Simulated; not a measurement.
# Mg5N10Be10, a composed functional: a self-consistent calculation at fixed positions

Program: an electronic-structure code (development build), plane waves with its own PAW datasets. The cell is a slab in vacuum. It was generated, and needn't be a real material.

## Input

Lengths are in Å, energies in eV and positions fractional. Keys for the starting density, mixing and convergence are left out.

```yaml
crystal:
  lattice:
    - [5.804298, 0.0, 0.0]
    - [0.693599, 2.854531, 0.0]
    - [0.0, 0.0, 20.511215]
  atoms:
    - { symbol: Mg, position: [0.898512, 0.803102, 0.052663] }
    - { symbol: Mg, position: [0.682609, 0.410548, 0.159945] }
    - { symbol: Mg, position: [0.480348, 0.009976, 0.266203] }
    - { symbol: Mg, position: [0.263885, 0.62101, 0.373305] }
    - { symbol: Mg, position: [0.043777, 0.242546, 0.477737] }
    - { symbol: "N", position: [0.183469, 0.17707, 0.04628] }
    - { symbol: "N", position: [0.97393, 0.754385, 0.155571] }
    - { symbol: "N", position: [0.758831, 0.386694, 0.259871] }
    - { symbol: "N", position: [0.542785, 0.992559, 0.36698] }
    - { symbol: "N", position: [0.336855, 0.576917, 0.47273] }
    - { symbol: "N", position: [0.606447, 0.453203, 0.059076] }
    - { symbol: "N", position: [0.397495, 0.062382, 0.165131] }
    - { symbol: "N", position: [0.179904, 0.669243, 0.270501] }
    - { symbol: "N", position: [0.973543, 0.263552, 0.377798] }
    - { symbol: "N", position: [0.755538, 0.892476, 0.485194] }
    - { symbol: Be, position: [0.463045, 0.017676, 0.08515] }
    - { symbol: Be, position: [0.240997, 0.630477, 0.189939] }
    - { symbol: Be, position: [0.032247, 0.235002, 0.296816] }
    - { symbol: Be, position: [0.821988, 0.83961, 0.403843] }
    - { symbol: Be, position: [0.605986, 0.45737, 0.510181] }
    - { symbol: Be, position: [0.334121, 0.584173, 0.023442] }
    - { symbol: Be, position: [0.116229, 0.188926, 0.128795] }
    - { symbol: Be, position: [0.906776, 0.799541, 0.234891] }
    - { symbol: Be, position: [0.696369, 0.401364, 0.340733] }
    - { symbol: Be, position: [0.490772, 0.014948, 0.447423] }
kpoints:
  mp_grid: { grid: [3, 6, 1], shift: [0.0, 0.0, 0.0] }
magnetization:
  spin_polarized: false
scf:
  occupations: { method: fermi_dirac }
  lower_state_search: "off"
hamiltonian:
  pseudopotentials: { kind: paw }
  xc: { exchange: r2scan, correlation: pbesol }
basis:
  ecutwfc: 500
```

## Result

- Free energy: -14468.3721 eV per cell, -578.7349 eV per atom (its zero depends on the PAW datasets)
- Energy extrapolated to zero smearing: -14468.3721 eV per cell
- Valence electrons: 120
- k-points at the start of the run: 10
- Spin: not polarised

Electrons near each atom are the smooth valence density's integral over a sphere (radii in Å: Mg 1.40, N 1.02, Be 1.31). The spheres may overlap, only waves up to 11 Å⁻¹ are summed, and the values aren't ionic charges.

| Atom | Electrons |
|---|---|
| Mg 1 | 9.47 |
| Mg 2 | 9.87 |
| Mg 3 | 9.84 |
| Mg 4 | 9.86 |
| Mg 5 | 9.51 |
| N 6 | 5.16 |
| N 7 | 5.31 |
| N 8 | 5.30 |
| N 9 | 5.28 |
| N 10 | 5.12 |
| N 11 | 5.13 |
| N 12 | 5.27 |
| N 13 | 5.27 |
| N 14 | 5.27 |
| N 15 | 5.19 |
| Be 16 | 3.94 |
| Be 17 | 4.06 |
| Be 18 | 3.95 |
| Be 19 | 3.82 |
| Be 20 | 3.05 |
| Be 21 | 3.11 |
| Be 22 | 3.82 |
| Be 23 | 4.10 |
| Be 24 | 3.88 |
| Be 25 | 4.08 |

Long-wave Fourier components of the smooth valence density, as the integral over the cell of the density times exp(-iG·r), in electrons:

| h k l | d, Å | Re | Im |
|---|---|---|---|
| 0 0 1 | 20.511 | -7.22 | -71.5 |
| 0 0 2 | 10.256 | 7.14 | -1.33 |
| 0 0 3 | 6.837 | -7.27 | -23.0 |
| 1 0 0 | 5.640 | 0.81 | 0.66 |
| 1 0 1 | 5.438 | -0.34 | 14.1 |
| 1 0 -1 | 5.438 | -1.19 | 3.57 |
| 0 0 4 | 5.128 | 7.53 | -2.34 |
| 1 0 2 | 4.942 | 26.0 | -1.22 |
| 1 0 -2 | 4.942 | 1.08 | 0.10 |
| 1 0 3 | 4.351 | -2.85 | -17.2 |
| 1 0 -3 | 4.351 | -0.36 | 2.02 |
| 0 0 5 | 4.102 | -6.58 | -14.2 |
| 1 0 4 | 3.794 | 2.73 | 0.58 |
| 1 0 -4 | 3.794 | 1.73 | 1.64 |

This state isn't known to be the ground state.
